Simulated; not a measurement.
# TiPbO3, a composed functional: a self-consistent calculation at fixed positions

Program: an electronic-structure code (development build), plane waves with its own PAW datasets. The cell matches entry 1525905 of the Crystallography Open Database, at 1.047 times its volume per atom.

## Input

Lengths are in Å, energies in eV and positions fractional. Keys for the starting density, mixing and convergence are left out.

```yaml
crystal:
  lattice:
    - [3.9607519, 0.0, 0.0]
    - [0.0, 3.9607519, 0.0]
    - [0.0, 0.0, 4.21533859]
  atoms:
    - { symbol: Ti, position: [0.0, 0.0, 0.0337], spin: 1.0 }
    - { symbol: Pb, position: [0.5, 0.5, 0.5], spin: 0.0 }
    - { symbol: O, position: [0.0, 0.0, 0.6088], spin: 0.0 }
    - { symbol: O, position: [0.5, 0.0, 0.1123], spin: 0.0 }
    - { symbol: O, position: [0.0, 0.5, 0.1123], spin: 0.0 }
kpoints:
  mp_grid: { grid: [3, 3, 3], shift: [0, 0, 0] }
magnetization:
  spin_polarized: true
scf:
  occupations: { method: gaussian, width: 0.0151 }
hamiltonian:
  pseudopotentials: { kind: paw }
  xc:
    exchange: pbe
    correlation: pbe
    exx: { coeff: 0.159, omega: 0.15 }
basis:
  ecutwfc: 420
```

## Result

The hybrid ran on the mesh above. Its free energy and density were then corrected to a 5×5×4 mesh, by adding the change that a PBE run showed between the two meshes.

- Free energy: -16113.9204 eV per cell, -3222.7841 eV per atom (its zero depends on the PAW datasets)
- Valence electrons: 44
- k-points at the start of the run: 6
- Spin: collinear, with every site's spin moment under 0.01 μB

Electrons near each atom are the smooth valence density's integral over a sphere (radii in Å: Ti 1.40, Pb 1.40, O 0.95). The spheres may overlap, only waves up to 11 Å⁻¹ are summed, and the values aren't ionic charges.

| Atom | Electrons |
|---|---|
| Ti 1 | 11.74 |
| Pb 2 | 11.78 |
| O 3 | 5.69 |
| O 4 | 5.70 |
| O 5 | 5.70 |

Long-wave Fourier components of the smooth valence density, as its integral over the cell times exp(-iG·r), in electrons:

| h k l | d, Å | Re | Im |
|---|---|---|---|
| 0 0 1 | 4.215 | 2.84 | -5.30 |
| 0 1 0 | 3.961 | 4.31 | 0.00 |
| 1 0 0 | 3.961 | 4.31 | 0.00 |
| 0 1 1 | 2.886 | 10.5 | 1.33 |
| 0 1 -1 | 2.886 | 10.5 | -1.33 |
| 1 0 1 | 2.886 | 10.5 | 1.33 |
| 1 0 -1 | 2.886 | 10.5 | -1.33 |
| 1 1 0 | 2.801 | 9.31 | 0.00 |
| 1 -1 0 | 2.801 | 9.31 | 0.00 |
| 1 1 1 | 2.333 | -8.37 | 5.95 |
| 1 1 -1 | 2.333 | -8.37 | -5.95 |
| 1 -1 1 | 2.333 | -8.37 | 5.95 |
| 1 -1 -1 | 2.333 | -8.37 | -5.95 |
| 0 0 2 | 2.108 | 11.0 | -11.7 |

This state isn't known to be the ground state.
